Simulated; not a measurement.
# Li6Sb8, r2SCAN: a self-consistent calculation at fixed positions

Program: an electronic-structure code (development build), plane waves with its own PAW datasets. The cell is a crystal's, with a point defect. It was generated, and needn't be a real material.

## Input

Lengths are in Å, energies in eV and positions fractional. Keys for the starting density, mixing and convergence are left out.

```yaml
crystal:
  lattice:
    - [-4.246412, 4.281261, 4.283525]
    - [4.256219, -4.290245, 4.302317]
    - [4.27384, 4.317674, -4.29251]
  atoms:
    - { symbol: Li, position: [0.240566, 0.619288, 0.342933] }
    - { symbol: Li, position: [0.383712, 0.277144, 0.636362] }
    - { symbol: Li, position: [0.745783, 0.887718, 0.131552] }
    - { symbol: Li, position: [0.131682, 0.716968, 0.852697] }
    - { symbol: Li, position: [0.633323, 0.37565, 0.259809] }
    - { symbol: Sb, position: [0.854882, 0.102699, 0.753276] }
    - { symbol: Sb, position: [0.180457, 0.190341, 0.207096] }
    - { symbol: Sb, position: [0.818396, 0.490869, 0.993016] }
    - { symbol: Sb, position: [0.476306, 0.973063, 0.301975] }
    - { symbol: Sb, position: [0.990302, 0.817735, 0.488317] }
    - { symbol: Sb, position: [0.319988, 0.494284, 0.990288] }
    - { symbol: Li, position: [0.663937, 0.652114, 0.674492] }
    - { symbol: Sb, position: [0.997348, 0.323316, 0.495] }
    - { symbol: Sb, position: [0.53201, 0.006976, 0.846677] }
kpoints:
  mp_grid: { grid: [3, 3, 3], shift: [0.5, 0.0, 0.5] }
magnetization:
  spin_polarized: false
scf:
  occupations: { method: methfessel_paxton, width: 0.0847 }
  lower_state_search: "off"
hamiltonian:
  pseudopotentials: { kind: paw }
  xc: r2scan
basis:
  ecutwfc: 500
```

## Result

- Free energy: -53224.5233 eV per cell, -3801.7517 eV per atom (its zero depends on the PAW datasets)
- Energy extrapolated to zero smearing: -53224.5233 eV per cell
- Valence electrons: 138
- k-points at the start of the run: 14
- Spin: not polarised

Electrons near each atom are the smooth valence density's integral over a sphere (radii in Å: Li 1.40, Sb 1.40). The spheres may overlap, only waves up to 11 Å⁻¹ are summed, and the values aren't ionic charges.

| Atom | Electrons |
|---|---|
| Li 1 | 2.70 |
| Li 2 | 2.68 |
| Li 3 | 2.71 |
| Li 4 | 2.67 |
| Li 5 | 2.63 |
| Sb 6 | 13.18 |
| Sb 7 | 13.10 |
| Sb 8 | 13.09 |
| Sb 9 | 13.07 |
| Sb 10 | 13.04 |
| Sb 11 | 13.09 |
| Li 12 | 2.47 |
| Sb 13 | 13.08 |
| Sb 14 | 13.15 |

Long-wave Fourier components of the smooth valence density, as its integral over the cell times exp(-iG·r), in electrons:

| h k l | d, Å | Re | Im |
|---|---|---|---|
| 0 1 -1 | 6.082 | -15.8 | -5.90 |
| 0 0 1 | 6.075 | 5.81 | -1.60 |
| 1 0 0 | 6.069 | 10.6 | 0.66 |
| 0 1 0 | 6.058 | 10.3 | -15.5 |
| 1 0 -1 | 6.044 | -1.99 | -3.01 |
| 1 -1 0 | 6.037 | -10.7 | 14.2 |
| 1 -1 1 | 4.299 | -11.3 | -5.05 |
| 1 1 -1 | 4.293 | 11.3 | -15.5 |
| 1 -1 -1 | 4.265 | 8.54 | 9.28 |
| 0 1 -2 | 3.514 | -31.8 | 1.67 |
| 1 0 1 | 3.511 | -36.6 | 2.76 |
| 1 1 0 | 3.506 | -15.7 | -0.70 |
| 1 1 -2 | 3.506 | 11.1 | 10.1 |
| 0 2 -1 | 3.504 | 22.7 | -21.9 |

This state isn't known to be the ground state.
